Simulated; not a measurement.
# Lu2Ni4, LDA: a self-consistent calculation at fixed positions

Program: an electronic-structure code (development build), plane waves with its own PAW datasets. The cell matches entry 1522270 of the Crystallography Open Database, at 1.050 times its volume per atom.

## Input

Lengths are in Å, energies in eV and positions fractional. Keys for the starting density, mixing and convergence are left out.

```yaml
crystal:
  lattice:
    - [0.0, 3.599371, 3.599371]
    - [3.599371, 0.0, 3.599371]
    - [3.599371, 3.599371, 0.0]
  atoms:
    - { symbol: Lu, position: [0.0, 0.0, 0.0] }
    - { symbol: Lu, position: [0.25, 0.25, 0.25] }
    - { symbol: Ni, position: [0.625, 0.625, 0.625] }
    - { symbol: Ni, position: [0.125, 0.625, 0.625] }
    - { symbol: Ni, position: [0.625, 0.625, 0.125] }
    - { symbol: Ni, position: [0.625, 0.125, 0.625] }
kpoints:
  mp_grid: { grid: [4, 4, 4], shift: [0.0, 0.0, 0.0] }
magnetization:
  spin_polarized: false
scf:
  occupations: { method: fermi_dirac, width: 0.0173 }
  lower_state_search: "off"
hamiltonian:
  pseudopotentials: { kind: paw }
  xc: lda
basis:
  ecutwfc: 420
```

## Result

- Free energy: -52082.1211 eV per cell, -8680.3535 eV per atom (its zero depends on the PAW datasets)
- Energy extrapolated to zero smearing: -52082.1197 eV per cell
- Valence electrons: 122
- k-points at the start of the run: 8
- Spin: not polarised

Electrons near each atom are the smooth valence density's integral over a sphere (radii in Å: Lu 1.40, Ni 1.38). The spheres may overlap, only waves up to 11 Å⁻¹ are summed, and the values aren't ionic charges.

| Atom | Electrons |
|---|---|
| Lu 1 | 22.98 |
| Lu 2 | 22.98 |
| Ni 3 | 17.72 |
| Ni 4 | 17.72 |
| Ni 5 | 17.72 |
| Ni 6 | 17.72 |

Long-wave Fourier components of the smooth valence density, as its integral over the cell times exp(-iG·r), in electrons:

| h k l | d, Å | Re | Im |
|---|---|---|---|
| 0 0 1 | 4.156 | -1.78 | 1.78 |
| 0 1 0 | 4.156 | -1.78 | 1.78 |
| 1 0 0 | 4.156 | -1.78 | 1.78 |
| 1 1 1 | 4.156 | -1.78 | -1.78 |
| 0 1 -1 | 2.545 | 30.8 | 0.00 |
| 1 0 -1 | 2.545 | 30.8 | 0.00 |
| 1 1 2 | 2.545 | 30.8 | 0.00 |
| 1 -1 0 | 2.545 | 30.8 | 0.00 |
| 1 2 1 | 2.545 | 30.8 | 0.00 |
| 2 1 1 | 2.545 | 30.8 | 0.00 |
| 0 1 2 | 2.171 | 29.3 | 29.3 |
| 0 2 1 | 2.171 | 29.3 | 29.3 |
| 1 0 2 | 2.171 | 29.3 | 29.3 |
| 1 1 -1 | 2.171 | 29.3 | -29.3 |

This state isn't known to be the ground state.
